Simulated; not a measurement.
# Ba4P4Ni4, r2SCAN: a self-consistent calculation at fixed positions

Program: an electronic-structure code (development build), plane waves with its own PAW datasets. The cell is a known structure type with other elements put in, then strained and with its atoms displaced. It was generated, and needn't be a real material.

## Input

Lengths are in Å, energies in eV and positions fractional. Keys for the starting density, mixing and convergence are left out.

```yaml
crystal:
  lattice:
    - [6.281038, 3.54256, -0.071979]
    - [-2.219091, 3.759779, -0.031365]
    - [1.9911, 3.557036, 8.377102]
  atoms:
    - { symbol: Ba, position: [0.993123, 0.004837, 0.993042] }
    - { symbol: Ba, position: [0.481428, 0.48181, 0.016986] }
    - { symbol: Ba, position: [0.251649, 0.247197, 0.484699] }
    - { symbol: Ba, position: [0.743699, 0.761786, 0.503648] }
    - { symbol: P, position: [0.033663, 0.392263, 0.247473] }
    - { symbol: P, position: [0.547103, 0.883003, 0.23762] }
    - { symbol: P, position: [0.472877, 0.144065, 0.760119] }
    - { symbol: P, position: [0.952605, 0.607607, 0.747954] }
    - { symbol: Ni, position: [0.283877, 0.617277, 0.745725], spin: 2.0 }
    - { symbol: Ni, position: [0.777459, 0.079152, 0.757968], spin: 2.0 }
    - { symbol: Ni, position: [0.206279, 0.870852, 0.257186], spin: 2.0 }
    - { symbol: Ni, position: [0.695382, 0.389709, 0.254636], spin: 2.0 }
kpoints:
  mp_grid: { grid: [3, 4, 2], shift: [0.5, 0.5, 0.0] }
magnetization:
  spin_polarized: true
scf:
  occupations: { method: fermi_dirac }
hamiltonian:
  pseudopotentials: { kind: paw }
  xc: r2scan
basis:
  ecutwfc: 500
```

## Result

- Free energy: -50283.7815 eV per cell, -4190.3151 eV per atom (its zero depends on the PAW datasets)
- Energy extrapolated to zero smearing: -50283.6225 eV per cell
- Valence electrons: 132
- k-points at the start of the run: 12
- Spin: collinear
- Total spin moment of the cell: about 2.5 μB

Electrons near each atom are the smooth valence density's integral over a sphere (radii in Å: Ba 1.40, P 1.39, Ni 1.38). The spheres may overlap, only waves up to 11 Å⁻¹ are summed, and the values aren't ionic charges. The spin moments are the program's own, from other spheres that don't overlap.

| Atom | Electrons | Spin moment, μB |
|---|---|---|
| Ba 1 | 7.45 | 0.01 |
| Ba 2 | 7.49 | 0.01 |
| Ba 3 | 7.44 | 0.00 |
| Ba 4 | 7.44 | 0.01 |
| P 5 | 4.58 | 0.07 |
| P 6 | 4.63 | 0.09 |
| P 7 | 4.60 | 0.09 |
| P 8 | 4.58 | 0.09 |
| Ni 9 | 17.47 | 0.51 |
| Ni 10 | 17.66 | 0.48 |
| Ni 11 | 17.56 | 0.39 |
| Ni 12 | 17.58 | 0.42 |

Long-wave Fourier components of the smooth valence density, as its integral over the cell times exp(-iG·r), in electrons:

| h k l | d, Å | Re | Im |
|---|---|---|---|
| 0 0 1 | 8.427 | -0.24 | -1.17 |
| 1 0 0 | 6.676 | -2.15 | 0.06 |
| 1 0 1 | 6.581 | -1.58 | 2.34 |
| 1 0 -1 | 4.474 | 1.44 | -0.12 |
| 1 0 2 | 4.389 | 1.04 | 1.41 |
| 0 1 0 | 4.240 | 0.77 | 3.19 |
| 0 0 2 | 4.213 | -52.2 | 2.87 |
| 0 1 1 | 4.210 | -1.10 | 2.11 |
| 1 -1 0 | 3.767 | -11.5 | 0.81 |
| 1 1 1 | 3.701 | -22.1 | -2.34 |
| 2 0 1 | 3.604 | -13.6 | -0.85 |
| 0 1 -1 | 3.472 | 2.35 | -5.02 |
| 1 -1 1 | 3.442 | -44.1 | 1.55 |
| 1 -1 -1 | 3.436 | 44.6 | 1.17 |

This state isn't known to be the ground state.
